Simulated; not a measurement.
# Cr2Ti2S6, PBE +U: a self-consistent calculation at fixed positions

Program: an electronic-structure code (development build), plane waves with its own PAW datasets. The cell is a known structure type with other elements put in, at an estimated volume. It was generated, and needn't be a real material.

## Input

Lengths are in Å, energies in eV and positions fractional. Keys for the starting density, mixing and convergence are left out.

```yaml
crystal:
  lattice:
    - [0.0, -3.49570587, 5.12810092]
    - [2.85755843, -2.01354794, -5.12810092]
    - [3.88202317, 2.01354794, 5.12810092]
  atoms:
    - { symbol: Cr, position: [0.642, 0.358, 0.074] }
    - { symbol: Cr, position: [0.358, 0.642, 0.926] }
    - { symbol: Ti, position: [0.858, 0.142, 0.426] }
    - { symbol: Ti, position: [0.142, 0.858, 0.574] }
    - { symbol: S, position: [0.055, 0.555, 0.75] }
    - { symbol: S, position: [0.445, 0.25, 0.75] }
    - { symbol: S, position: [0.75, 0.945, 0.75] }
    - { symbol: S, position: [0.945, 0.445, 0.25] }
    - { symbol: S, position: [0.555, 0.75, 0.25] }
    - { symbol: S, position: [0.25, 0.055, 0.25] }
kpoints:
  mp_grid: { grid: [4, 4, 3], shift: [0.0, 0.0, 0.0] }
magnetization:
  spin_polarized: true
scf:
  occupations: { method: gaussian, width: 0.1036 }
hamiltonian:
  pseudopotentials: { kind: paw }
  xc: pbe
  hubbard:
    projectors: all-electron-ortho-atomic
    sites: [{ species: Cr, l: d, u_eff: 4.72 }]
    double_counting: amf
basis:
  ecutwfc: 420
```

## Result

- Free energy: -17180.6943 eV per cell, -1718.0694 eV per atom (its zero depends on the PAW datasets)
- Energy extrapolated to zero smearing: -17180.6943 eV per cell
- Valence electrons: 88
- k-points at the start of the run: 26 (the crystal's symmetry wasn't imposed)
- Spin: collinear
- Total spin moment of the cell: about 0.0 μB

Electrons near each atom are the smooth valence density's integral over a sphere (radii in Å: Cr 1.40, Ti 1.40, S 1.32). The spheres may overlap, only waves up to 11 Å⁻¹ are summed, and the values aren't ionic charges. The spin moments are the program's own, from other spheres that don't overlap.

| Atom | Electrons | Spin moment, μB |
|---|---|---|
| Cr 1 | 13.14 | 0.02 |
| Cr 2 | 13.14 | 0.02 |
| Ti 3 | 10.84 | -0.02 |
| Ti 4 | 10.84 | -0.02 |
| S 5 | 5.42 | 0.00 |
| S 6 | 5.41 | 0.00 |
| S 7 | 5.42 | 0.00 |
| S 8 | 5.41 | 0.00 |
| S 9 | 5.42 | 0.00 |
| S 10 | 5.41 | 0.00 |

Long-wave Fourier components of the smooth valence density, as its integral over the cell times exp(-iG·r), in electrons:

| h k l | d, Å | Re | Im |
|---|---|---|---|
| 0 0 1 | 5.708 | 3.81 | 0.00 |
| 0 1 0 | 5.128 | -2.71 | 0.01 |
| 1 0 0 | 5.128 | -2.72 | 0.02 |
| 1 -1 1 | 5.128 | -2.71 | 0.01 |
| 0 1 -1 | 4.552 | -11.4 | 0.00 |
| 1 0 1 | 4.552 | -11.4 | 0.00 |
| 1 -1 0 | 4.552 | -11.4 | 0.00 |
| 1 0 -1 | 3.349 | -30.2 | -0.01 |
| 0 1 1 | 3.349 | -30.2 | -0.03 |
| 1 -1 2 | 3.349 | -30.2 | 0.02 |
| 1 1 0 | 3.103 | 25.6 | 0.00 |
| 1 -2 1 | 3.103 | 25.7 | -0.01 |
| 2 -1 1 | 3.103 | 25.7 | -0.01 |
| 0 1 -2 | 2.888 | 1.06 | 0.01 |

This state isn't known to be the ground state.
